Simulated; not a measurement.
# Cr, r2SCAN: a self-consistent calculation at fixed positions

Program: an electronic-structure code (development build), plane waves with its own PAW datasets. The system is an isolated atom, molecule or cluster in a periodic box.

## Input

Lengths are in Å, energies in eV and positions fractional. Keys for the starting density, mixing and convergence are left out.

```yaml
crystal:
  lattice:
    - [10.365891, 0.0, 0.0]
    - [0.0, 10.365891, 0.0]
    - [0.0, 0.0, 10.365891]
  atoms:
    - { symbol: Cr, position: [0.5, 0.5, 0.5], spin: 6.0 }
kpoints:
  mp_grid: { grid: [1, 1, 1], shift: [0.0, 0.0, 0.0] }
magnetization:
  spin_polarized: true
scf:
  occupations: { method: gaussian, width: 0.0131 }
hamiltonian:
  pseudopotentials: { kind: paw }
  xc: r2scan
basis:
  ecutwfc: 500
```

## Result

- Free energy: -3379.2299 eV per cell, -3379.2299 eV per atom (its zero depends on the PAW datasets)
- Energy extrapolated to zero smearing: -3379.2299 eV per cell
- Valence electrons: 14
- k-points at the start of the run: 1
- Spin: collinear
- Total spin moment of the cell: about 6.0 μB

Electrons near each atom are the smooth valence density's integral over a sphere (radii in Å: Cr 1.40). The spheres may overlap, only waves up to 11 Å⁻¹ are summed, and the values aren't ionic charges. The spin moments are the program's own, from other spheres that don't overlap.

| Atom | Electrons | Spin moment, μB |
|---|---|---|
| Cr 1 | 12.80 | 6.00 |

Long-wave Fourier components of the smooth valence density, as its integral over the cell times exp(-iG·r), in electrons:

| h k l | d, Å | Re | Im |
|---|---|---|---|
| 0 0 1 | 10.366 | -13.4 | 0.00 |
| 0 1 0 | 10.366 | -13.4 | 0.00 |
| 1 0 0 | 10.366 | -13.4 | 0.00 |
| 0 1 1 | 7.330 | 12.9 | 0.00 |
| 0 1 -1 | 7.330 | 12.9 | 0.00 |
| 1 0 1 | 7.330 | 12.9 | 0.00 |
| 1 0 -1 | 7.330 | 12.9 | 0.00 |
| 1 1 0 | 7.330 | 12.9 | 0.00 |
| 1 -1 0 | 7.330 | 12.9 | 0.00 |
| 1 1 1 | 5.985 | -12.4 | 0.00 |
| 1 1 -1 | 5.985 | -12.4 | 0.00 |
| 1 -1 1 | 5.985 | -12.4 | 0.00 |
| 1 -1 -1 | 5.985 | -12.4 | 0.00 |
| 0 0 2 | 5.183 | 12.0 | 0.00 |

This state isn't known to be the ground state.
